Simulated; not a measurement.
# ScO2Cu, a composed functional: a self-consistent calculation at fixed positions

Program: an electronic-structure code (development build), plane waves with its own PAW datasets. The cell is strained, with displaced atoms. It was generated, and needn't be a real material.

## Input

Lengths are in Å, energies in eV and positions fractional. Keys for the starting density, mixing and convergence are left out.

```yaml
crystal:
  lattice:
    - [1.621421, 2.812695, -0.004422]
    - [-1.628048, 2.816521, 0.002666]
    - [-1.638397, 0.938316, 5.766369]
  atoms:
    - { symbol: Sc, position: [0.530511, 0.9525, 0.517692] }
    - { symbol: O, position: [0.100975, 0.785805, 0.320449] }
    - { symbol: O, position: [0.904275, 0.210837, 0.688419] }
    - { symbol: Cu, position: [0.018708, 0.988799, 0.005219], spin: 1.0 }
kpoints:
  mp_grid: { grid: [4, 4, 2], shift: [0, 0, 0] }
magnetization:
  spin_polarized: true
scf:
  occupations: { method: fermi_dirac }
hamiltonian:
  pseudopotentials: { kind: paw }
  xc:
    exchange: pbe
    correlation: pbe
    exx: { coeff: 0.269, omega: 0.316 }
basis:
  ecutwfc: 420
```

## Result

The hybrid ran on the mesh above. Its free energy and density were then corrected to a 6×7×3 mesh, by adding the change that a PBE run showed between the two meshes.

- Free energy: -9899.3633 eV per cell, -2474.8408 eV per atom (its zero depends on the PAW datasets)
- Valence electrons: 42
- k-points at the start of the run: 20
- Spin: collinear, with every site's spin moment under 0.01 μB

Electrons near each atom are the smooth valence density's integral over a sphere (radii in Å: Sc 1.40, O 0.95, Cu 1.40). The spheres may overlap, only waves up to 11 Å⁻¹ are summed, and the values aren't ionic charges.

| Atom | Electrons |
|---|---|
| Sc 1 | 9.80 |
| O 2 | 5.77 |
| O 3 | 5.82 |
| Cu 4 | 19.08 |

Long-wave Fourier components of the smooth valence density, as its integral over the cell times exp(-iG·r), in electrons:

| h k l | d, Å | Re | Im |
|---|---|---|---|
| 0 0 1 | 5.763 | 3.96 | 0.52 |
| 0 0 2 | 2.881 | 14.3 | -1.94 |
| 0 1 1 | 2.782 | 15.2 | -0.68 |
| 1 1 0 | 2.778 | 14.8 | -1.33 |
| 1 0 0 | 2.773 | 15.3 | -0.64 |
| 1 0 -1 | 2.677 | 21.0 | -1.61 |
| 1 1 1 | 2.676 | 21.9 | -1.20 |
| 0 1 0 | 2.676 | 21.1 | 2.63 |
| 0 1 2 | 2.364 | 11.3 | 0.76 |
| 1 1 -1 | 2.359 | 11.0 | 0.74 |
| 1 0 1 | 2.352 | 11.0 | -3.12 |
| 1 0 -2 | 2.186 | 0.97 | -1.06 |
| 1 1 2 | 2.182 | 0.83 | -0.41 |
| 0 1 -1 | 2.180 | 1.27 | -0.81 |

This state isn't known to be the ground state.
